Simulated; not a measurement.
# Se4CdIn2, PBE with spin-orbit coupling: a self-consistent calculation at fixed positions

Program: an electronic-structure code (development build), plane waves with its own PAW datasets. The cell is a known structure type with other elements put in, at an estimated volume, with no exact symmetry. It was generated, and needn't be a real material.

## Input

Lengths are in Å, energies in eV and positions fractional. Keys for the starting density, mixing and convergence are left out.

```yaml
crystal:
  lattice:
    - [0.0297256, 5.60476932, 0.01172845]
    - [5.81844776, 0.0297256, 0.0682952]
    - [2.85418014, 2.805242, -5.84173405]
  atoms:
    - { symbol: Se, position: [0.349169, 0.393465, 0.724797] }
    - { symbol: Se, position: [0.62569, 0.101661, 0.242825] }
    - { symbol: Se, position: [0.918424, 0.865289, 0.729878] }
    - { symbol: Se, position: [0.128987, 0.640441, 0.257479] }
    - { symbol: Cd, position: [0.998752, 0.011498, 0.007994] }
    - { symbol: In, position: [0.754148, 0.262514, 0.503306] }
    - { symbol: In, position: [0.506749, 0.481067, 0.998892] }
kpoints:
  mp_grid: { grid: [4, 4, 3], shift: [0.0, 0.5, 0.0] }
magnetization:
  noncollinear: true
  spin_orbit: true
scf:
  occupations: { method: fermi_dirac }
hamiltonian:
  pseudopotentials: { kind: paw_fr }
  xc: pbe
total_charge: -2
basis:
  ecutwfc: 420
```

## Result

- Free energy: -41317.4482 eV per cell, -5902.4926 eV per atom (its zero depends on the PAW datasets)
- Energy extrapolated to zero smearing: -41317.3847 eV per cell
- Valence electrons: 112
- k-points at the start of the run: 24
- Spin: spinor wavefunctions, with every site's spin moment under 0.01 μB

Electrons near each atom are the smooth valence density's integral over a sphere (radii in Å: Se 1.40, Cd 1.40, In 1.40). The spheres may overlap, only waves up to 11 Å⁻¹ are summed, and the values aren't ionic charges.

| Atom | Electrons |
|---|---|
| Se 1 | 15.26 |
| Se 2 | 15.39 |
| Se 3 | 15.18 |
| Se 4 | 15.26 |
| Cd 5 | 19.18 |
| In 6 | 11.73 |
| In 7 | 11.72 |

Long-wave Fourier components of the smooth valence density, as its integral over the cell times exp(-iG·r), in electrons:

| h k l | d, Å | Re | Im |
|---|---|---|---|
| 0 0 1 | 5.880 | 13.6 | -0.82 |
| 0 1 0 | 5.264 | 6.56 | -8.69 |
| 0 1 1 | 5.166 | 9.76 | 2.21 |
| 1 0 0 | 5.067 | 10.8 | 6.28 |
| 1 0 1 | 5.052 | 9.17 | -4.66 |
| 1 1 1 | 4.057 | 15.6 | -1.14 |
| 1 -1 0 | 4.015 | 14.5 | -0.38 |
| 1 1 0 | 3.370 | 32.6 | 45.3 |
| 1 -1 1 | 3.337 | 29.1 | 44.8 |
| 1 1 2 | 3.310 | 35.1 | -47.9 |
| 1 -1 -1 | 3.295 | 25.7 | -43.7 |
| 0 1 -1 | 3.287 | 7.28 | 9.43 |
| 1 0 -1 | 3.218 | 1.62 | -8.63 |
| 0 1 2 | 3.216 | 2.69 | -15.5 |

This state isn't known to be the ground state.
